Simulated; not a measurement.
# V2Ga2, PBEsol: a self-consistent calculation at fixed positions

Program: an electronic-structure code (development build), plane waves with its own PAW datasets. The cell is a known structure type with other elements put in, at an estimated volume. It was generated, and needn't be a real material.

## Input

Lengths are in Å, energies in eV and positions fractional. Keys for the starting density, mixing and convergence are left out.

```yaml
crystal:
  lattice:
    - [1.599593, 2.770571, 0.0]
    - [-1.599593, 2.770571, 0.0]
    - [0.0, 0.0, 5.541103]
  atoms:
    - { symbol: V, position: [0.0, 0.0, 0.0] }
    - { symbol: V, position: [0.0, 0.0, 0.5] }
    - { symbol: Ga, position: [0.3333, 0.3334, 0.25] }
    - { symbol: Ga, position: [0.6666, 0.6667, 0.75] }
kpoints:
  mp_grid: { grid: [6, 6, 3], shift: [0.0, 0.0, 0.5] }
magnetization:
  spin_polarized: false
scf:
  occupations: { method: fermi_dirac }
  lower_state_search: "off"
hamiltonian:
  pseudopotentials: { kind: paw }
  xc: pbesol
basis:
  ecutwfc: 420
```

## Result

- Free energy: -13253.4834 eV per cell, -3313.3708 eV per atom (its zero depends on the PAW datasets)
- Energy extrapolated to zero smearing: -13253.4076 eV per cell
- Valence electrons: 52
- k-points at the start of the run: 26
- Spin: not polarised

Electrons near each atom are the smooth valence density's integral over a sphere (radii in Å: V 1.40, Ga 1.40). The spheres may overlap, only waves up to 11 Å⁻¹ are summed, and the values aren't ionic charges.

| Atom | Electrons |
|---|---|
| V 1 | 12.85 |
| V 2 | 12.85 |
| Ga 3 | 13.12 |
| Ga 4 | 13.12 |

Long-wave Fourier components of the smooth valence density, as its integral over the cell times exp(-iG·r), in electrons:

| h k l | d, Å | Re | Im |
|---|---|---|---|
| 0 1 0 | 2.771 | 7.11 | 0.00 |
| 1 0 0 | 2.771 | 7.11 | 0.00 |
| 1 1 0 | 2.771 | 7.11 | 0.00 |
| 0 0 2 | 2.771 | -1.79 | 0.00 |
| 0 1 1 | 2.478 | -14.0 | 0.00 |
| 0 1 -1 | 2.478 | 14.0 | 0.00 |
| 1 0 1 | 2.478 | -14.0 | 0.00 |
| 1 0 -1 | 2.478 | 14.0 | 0.00 |
| 1 1 1 | 2.478 | 14.0 | 0.00 |
| 1 1 -1 | 2.478 | -14.0 | 0.00 |
| 0 1 2 | 1.959 | 17.7 | 0.00 |
| 0 1 -2 | 1.959 | 17.7 | 0.00 |
| 1 0 2 | 1.959 | 17.7 | 0.00 |
| 1 0 -2 | 1.959 | 17.7 | 0.00 |

This state isn't known to be the ground state.
